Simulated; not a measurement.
# ZrO2, r2SCAN: a self-consistent calculation at fixed positions

Program: an electronic-structure code (development build), plane waves with its own PAW datasets. The cell matches entry 1521753 of the Crystallography Open Database, at 0.982 times its volume per atom.

## Input

Lengths are in Å, energies in eV and positions fractional. Keys for the starting density, mixing and convergence are left out.

```yaml
crystal:
  lattice:
    - [0.0, 2.52936351, 2.52936351]
    - [2.52936351, 0.0, 2.52936351]
    - [2.52936351, 2.52936351, 0.0]
  atoms:
    - { symbol: Zr, position: [0.0, 0.0, 0.0] }
    - { symbol: O, position: [0.25, 0.25, 0.25] }
    - { symbol: O, position: [0.75, 0.75, 0.75] }
kpoints:
  mp_grid: { grid: [6, 6, 6], shift: [0.0, 0.0, 0.0] }
magnetization:
  spin_polarized: false
scf:
  occupations: { method: gaussian, width: 0.0792 }
  lower_state_search: "off"
hamiltonian:
  pseudopotentials: { kind: paw }
  xc: r2scan
basis:
  ecutwfc: 500
```

## Result

- Free energy: -5338.0506 eV per cell, -1779.3502 eV per atom (its zero depends on the PAW datasets)
- Energy extrapolated to zero smearing: -5338.0506 eV per cell
- Valence electrons: 24
- k-points at the start of the run: 16
- Spin: not polarised

Electrons near each atom are the smooth valence density's integral over a sphere (radii in Å: Zr 1.40, O 0.95). The spheres may overlap, only waves up to 11 Å⁻¹ are summed, and the values aren't ionic charges.

| Atom | Electrons |
|---|---|
| Zr 1 | 10.17 |
| O 2 | 5.85 |
| O 3 | 5.85 |

Long-wave Fourier components of the smooth valence density, as its integral over the cell times exp(-iG·r), in electrons:

| h k l | d, Å | Re | Im |
|---|---|---|---|
| 0 0 1 | 2.921 | 5.67 | 0.00 |
| 0 1 0 | 2.921 | 5.67 | 0.00 |
| 1 0 0 | 2.921 | 5.67 | 0.00 |
| 1 1 1 | 2.921 | 5.67 | 0.00 |
| 0 1 1 | 2.529 | -3.39 | 0.00 |
| 1 0 1 | 2.529 | -3.39 | 0.00 |
| 1 1 0 | 2.529 | -3.39 | 0.00 |
| 0 1 -1 | 1.788 | 7.66 | 0.00 |
| 1 0 -1 | 1.788 | 7.66 | 0.00 |
| 1 1 2 | 1.788 | 7.66 | 0.00 |
| 1 2 1 | 1.788 | 7.66 | 0.00 |
| 1 -1 0 | 1.788 | 7.66 | 0.00 |
| 2 1 1 | 1.788 | 7.66 | 0.00 |
| 0 1 2 | 1.525 | 1.50 | 0.00 |

This state isn't known to be the ground state.
